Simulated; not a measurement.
# InO2Zn, PBE0: a self-consistent calculation at fixed positions

Program: an electronic-structure code (development build), plane waves with its own PAW datasets. The cell is a known structure type with other elements put in, at an estimated volume. It was generated, and needn't be a real material.

## Input

Lengths are in Å, energies in eV and positions fractional. Keys for the starting density, mixing and convergence are left out.

```yaml
crystal:
  lattice:
    - [3.268873, 0.0, 0.0]
    - [-1.634436, 2.830928, 0.0]
    - [0.0, -1.887282, 5.754932]
  atoms:
    - { symbol: In, position: [0.5, 0.0, 0.5] }
    - { symbol: O, position: [0.1061, 0.2122, 0.3183] }
    - { symbol: O, position: [0.8939, 0.7878, 0.6817] }
    - { symbol: Zn, position: [0.0, 0.0, 0.0] }
kpoints:
  mp_grid: { grid: [4, 4, 2], shift: [0, 0, 0] }
magnetization:
  spin_polarized: false
scf:
  occupations: { method: cold, width: 0.0126 }
hamiltonian:
  pseudopotentials: { kind: paw }
  xc: pbe0
basis:
  ecutwfc: 420
```

## Result

The hybrid ran on the mesh above. Its free energy and density were then corrected to a 6×7×3 mesh, by adding the change that a PBE run showed between the two meshes.

- Free energy: -10053.6934 eV per cell, -2513.4234 eV per atom (its zero depends on the PAW datasets)
- Valence electrons: 37
- k-points at the start of the run: 14
- Spin: not polarised

Electrons near each atom are the smooth valence density's integral over a sphere (radii in Å: In 1.40, O 0.95, Zn 1.40). The spheres may overlap, only waves up to 11 Å⁻¹ are summed, and the values aren't ionic charges.

| Atom | Electrons |
|---|---|
| In 1 | 11.68 |
| O 2 | 5.81 |
| O 3 | 5.81 |
| Zn 4 | 11.84 |

Long-wave Fourier components of the smooth valence density, as its integral over the cell times exp(-iG·r), in electrons:

| h k l | d, Å | Re | Im |
|---|---|---|---|
| 0 0 1 | 5.755 | -4.86 | 0.00 |
| 0 0 2 | 2.877 | 9.73 | 0.00 |
| 1 0 0 | 2.794 | 7.82 | 0.00 |
| 0 1 -1 | 2.794 | 7.81 | 0.00 |
| 1 -1 0 | 2.794 | 7.82 | 0.00 |
| 0 1 0 | 2.690 | 16.7 | 0.00 |
| 1 0 -1 | 2.690 | 16.7 | 0.00 |
| 1 -1 1 | 2.690 | 16.7 | 0.00 |
| 0 1 -2 | 2.367 | 6.66 | 0.00 |
| 1 0 1 | 2.367 | 6.67 | 0.00 |
| 1 -1 -1 | 2.367 | 6.67 | 0.00 |
| 0 1 1 | 2.189 | -5.31 | 0.00 |
| 1 0 -2 | 2.189 | -5.30 | 0.00 |
| 1 -1 2 | 2.189 | -5.30 | 0.00 |

This state isn't known to be the ground state.
